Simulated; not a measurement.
# Rb4S5Si2, PBE: a self-consistent calculation at fixed positions

Program: an electronic-structure code (development build), plane waves with its own PAW datasets. The cell is a crystal's, with a point defect. It was generated, and needn't be a real material.

## Input

Lengths are in Å, energies in eV and positions fractional. Keys for the starting density, mixing and convergence are left out.

```yaml
crystal:
  lattice:
    - [0.037362, 6.883012, -0.007585]
    - [6.598995, -3.405499, 0.003377]
    - [-1.109686, 3.443975, -7.771739]
  atoms:
    - { symbol: Rb, position: [0.573627, 0.804802, 0.646234] }
    - { symbol: Rb, position: [0.422367, 0.193713, 0.35309] }
    - { symbol: Rb, position: [0.814687, 0.422522, 0.805366] }
    - { symbol: Rb, position: [0.196599, 0.587971, 0.190775] }
    - { symbol: S, position: [0.104973, 0.832847, 0.597119] }
    - { symbol: S, position: [0.880952, 0.166052, 0.391535] }
    - { symbol: S, position: [0.284971, 0.334747, 0.775022] }
    - { symbol: S, position: [0.719523, 0.640495, 0.212603] }
    - { symbol: S, position: [0.751441, 0.99004, 0.005425] }
    - { symbol: Si, position: [0.115805, 0.060266, 0.837199] }
    - { symbol: Si, position: [0.896915, 0.945972, 0.167693] }
kpoints:
  mp_grid: { grid: [3, 3, 3], shift: [0.5, 0.5, 0.5] }
magnetization:
  spin_polarized: false
scf:
  occupations: { method: fermi_dirac }
  lower_state_search: "off"
hamiltonian:
  pseudopotentials: { kind: paw }
  xc: pbe
basis:
  ecutwfc: 420
```

## Result

- Free energy: -18861.6750 eV per cell, -1714.6977 eV per atom (its zero depends on the PAW datasets)
- Energy extrapolated to zero smearing: -18861.6746 eV per cell
- Valence electrons: 74
- k-points at the start of the run: 14
- Spin: not polarised

Electrons near each atom are the smooth valence density's integral over a sphere (radii in Å: Rb 1.40, S 1.32, Si 1.40). The spheres may overlap, only waves up to 11 Å⁻¹ are summed, and the values aren't ionic charges.

| Atom | Electrons |
|---|---|
| Rb 1 | 7.46 |
| Rb 2 | 7.47 |
| Rb 3 | 7.45 |
| Rb 4 | 7.45 |
| S 5 | 5.32 |
| S 6 | 5.39 |
| S 7 | 5.54 |
| S 8 | 5.41 |
| S 9 | 5.50 |
| Si 10 | 3.83 |
| Si 11 | 3.78 |

Long-wave Fourier components of the smooth valence density, as its integral over the cell times exp(-iG·r), in electrons:

| h k l | d, Å | Re | Im |
|---|---|---|---|
| 0 0 1 | 7.768 | -1.85 | -0.45 |
| 0 1 0 | 6.549 | 2.34 | 0.25 |
| 1 0 0 | 5.826 | 2.62 | 4.75 |
| 1 -1 1 | 5.786 | 2.34 | 5.29 |
| 1 0 1 | 5.572 | 4.31 | 4.86 |
| 1 -1 0 | 5.523 | 3.70 | 3.73 |
| 0 1 -1 | 5.404 | -5.08 | 0.51 |
| 0 1 1 | 4.686 | -4.30 | 0.27 |
| 1 0 -1 | 4.087 | 4.94 | 3.83 |
| 1 -1 2 | 4.079 | 5.82 | 3.53 |
| 0 0 2 | 3.884 | -13.7 | -0.81 |
| 1 0 2 | 3.832 | -0.23 | 3.65 |
| 1 -1 -1 | 3.812 | 0.02 | 3.18 |
| 1 1 0 | 3.707 | -3.01 | 3.06 |

This state isn't known to be the ground state.
